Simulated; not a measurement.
# H4Se8, a composed functional: a self-consistent calculation at fixed positions

Program: an electronic-structure code (development build), plane waves with its own PAW datasets. The cell is a known structure type with other elements put in, at an estimated volume, with no exact symmetry. It was generated, and needn't be a real material.

## Input

Lengths are in Å, energies in eV and positions fractional. Keys for the starting density, mixing and convergence are left out.

```yaml
crystal:
  lattice:
    - [5.71373853, 0.0023147, -0.00064538]
    - [0.0023147, 5.70593058, 0.00317855]
    - [-0.00064538, 0.00317855, 5.7091031]
  atoms:
    - { symbol: H, position: [0.99425, 0.982323, 0.017269] }
    - { symbol: H, position: [0.504033, 0.988196, 0.519257] }
    - { symbol: H, position: [0.496163, 0.491145, 0.011317] }
    - { symbol: H, position: [0.969717, 0.48529, 0.491114] }
    - { symbol: Se, position: [0.368662, 0.406989, 0.37928] }
    - { symbol: Se, position: [0.114174, 0.593552, 0.862593] }
    - { symbol: Se, position: [0.858621, 0.119928, 0.602112] }
    - { symbol: Se, position: [0.582894, 0.898996, 0.09632] }
    - { symbol: Se, position: [0.624449, 0.627539, 0.624574] }
    - { symbol: Se, position: [0.882019, 0.411051, 0.120153] }
    - { symbol: Se, position: [0.11604, 0.889558, 0.380647] }
    - { symbol: Se, position: [0.414072, 0.147575, 0.881668] }
kpoints:
  mp_grid: { grid: [3, 3, 3], shift: [0.5, 0.5, 0.0] }
magnetization:
  spin_polarized: false
scf:
  occupations: { method: gaussian, width: 0.035 }
  lower_state_search: "off"
hamiltonian:
  pseudopotentials: { kind: paw }
  xc: { exchange: pbe, correlation: lda }
basis:
  ecutwfc: 420
```

## Result

- Free energy: -44112.5659 eV per cell, -3676.0472 eV per atom (its zero depends on the PAW datasets)
- Energy extrapolated to zero smearing: -44112.5643 eV per cell
- Valence electrons: 132
- k-points at the start of the run: 14
- Spin: not polarised

Electrons near each atom are the smooth valence density's integral over a sphere (radii in Å: H 0.66, Se 1.40). The spheres may overlap, only waves up to 11 Å⁻¹ are summed, and the values aren't ionic charges.

| Atom | Electrons |
|---|---|
| H 1 | 0.50 |
| H 2 | 0.51 |
| H 3 | 0.52 |
| H 4 | 0.51 |
| Se 5 | 14.87 |
| Se 6 | 14.99 |
| Se 7 | 14.90 |
| Se 8 | 15.13 |
| Se 9 | 14.88 |
| Se 10 | 14.99 |
| Se 11 | 14.87 |
| Se 12 | 15.16 |

Long-wave Fourier components of the smooth valence density, as its integral over the cell times exp(-iG·r), in electrons:

| h k l | d, Å | Re | Im |
|---|---|---|---|
| 1 0 0 | 5.714 | -3.44 | 1.34 |
| 0 0 1 | 5.709 | -0.42 | 1.53 |
| 0 1 0 | 5.706 | -4.30 | -0.82 |
| 1 1 0 | 4.039 | -3.90 | 4.37 |
| 1 0 -1 | 4.039 | -0.56 | 2.26 |
| 1 0 1 | 4.038 | -8.78 | -2.69 |
| 0 1 1 | 4.038 | -0.60 | -3.15 |
| 1 -1 0 | 4.036 | -5.47 | 1.63 |
| 0 1 -1 | 4.034 | -1.95 | -0.64 |
| 1 1 1 | 3.298 | -42.3 | -2.85 |
| 1 -1 -1 | 3.297 | -32.6 | -2.94 |
| 1 1 -1 | 3.296 | -32.4 | 4.02 |
| 1 -1 1 | 3.294 | -36.1 | -3.82 |
| 2 0 0 | 2.857 | 13.3 | 0.36 |

This state isn't known to be the ground state.
